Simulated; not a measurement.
# AuNaBa3CsO8, PBE: a self-consistent calculation at fixed positions

Program: an electronic-structure code (development build), plane waves with its own PAW datasets. The cell is a crystal's, with a point defect. It was generated, and needn't be a real material.

## Input

Lengths are in Å, energies in eV and positions fractional. Keys for the starting density, mixing and convergence are left out.

```yaml
crystal:
  lattice:
    - [-0.130411, 5.93599, 0.073206]
    - [5.878571, -0.130411, 0.084666]
    - [2.764368, 2.807928, -7.722539]
  atoms:
    - { symbol: Au, position: [0.008969, 0.997315, 0.007868] }
    - { symbol: Na, position: [0.500583, 0.496261, 0.998059] }
    - { symbol: Ba, position: [0.60279, 0.126888, 0.765804] }
    - { symbol: Ba, position: [0.125721, 0.625988, 0.76503] }
    - { symbol: Cs, position: [0.369109, 0.868778, 0.248547] }
    - { symbol: Ba, position: [0.880234, 0.381097, 0.24619] }
    - { symbol: O, position: [0.351743, 0.34944, 0.298939] }
    - { symbol: O, position: [0.643833, 0.652707, 0.703121] }
    - { symbol: O, position: [0.234876, 0.254155, 0.486833] }
    - { symbol: O, position: [0.728191, 0.738656, 0.519861] }
    - { symbol: O, position: [0.214887, 0.234232, 0.009193] }
    - { symbol: O, position: [0.229007, 0.763978, 0.999768] }
    - { symbol: O, position: [0.777612, 0.780453, 0.99831] }
    - { symbol: O, position: [0.7597, 0.236451, 0.995993] }
kpoints:
  mp_grid: { grid: [3, 3, 3], shift: [0.0, 0.0, 0.0] }
magnetization:
  spin_polarized: false
scf:
  occupations: { method: fermi_dirac }
  lower_state_search: "off"
hamiltonian:
  pseudopotentials: { kind: paw }
  xc: pbe
basis:
  ecutwfc: 420
```

## Result

- Free energy: -42693.9930 eV per cell, -3049.5709 eV per atom (its zero depends on the PAW datasets)
- Energy extrapolated to zero smearing: -42693.8586 eV per cell
- Valence electrons: 115
- k-points at the start of the run: 14
- Spin: not polarised

Electrons near each atom are the smooth valence density's integral over a sphere (radii in Å: Au 1.40, Na 1.40, Ba 1.40, Cs 1.40, O 0.95). The spheres may overlap, only waves up to 11 Å⁻¹ are summed, and the values aren't ionic charges.

| Atom | Electrons |
|---|---|
| Au 1 | 18.80 |
| Na 2 | 8.61 |
| Ba 3 | 7.35 |
| Ba 4 | 7.37 |
| Cs 5 | 6.76 |
| Ba 6 | 7.34 |
| O 7 | 5.59 |
| O 8 | 5.67 |
| O 9 | 5.53 |
| O 10 | 5.60 |
| O 11 | 5.77 |
| O 12 | 5.68 |
| O 13 | 5.71 |
| O 14 | 5.60 |

Long-wave Fourier components of the smooth valence density, as its integral over the cell times exp(-iG·r), in electrons:

| h k l | d, Å | Re | Im |
|---|---|---|---|
| 0 0 1 | 7.797 | 36.3 | -0.03 |
| 1 0 0 | 5.590 | 4.45 | -1.61 |
| 0 1 0 | 5.550 | 2.89 | 0.03 |
| 1 0 1 | 5.497 | 4.18 | -3.09 |
| 0 1 1 | 5.443 | 2.92 | -0.25 |
| 1 -1 0 | 4.269 | 21.3 | -0.59 |
| 1 1 1 | 4.083 | 21.8 | 1.41 |
| 1 0 -1 | 3.959 | 20.3 | 1.64 |
| 0 1 -1 | 3.950 | 20.3 | 0.17 |
| 0 0 2 | 3.899 | 23.9 | 0.06 |
| 1 0 2 | 3.861 | 19.9 | -1.91 |
| 0 1 2 | 3.837 | 19.8 | -1.51 |
| 1 -1 1 | 3.749 | 7.33 | -3.02 |
| 1 -1 -1 | 3.740 | 6.60 | -0.82 |

This state isn't known to be the ground state.
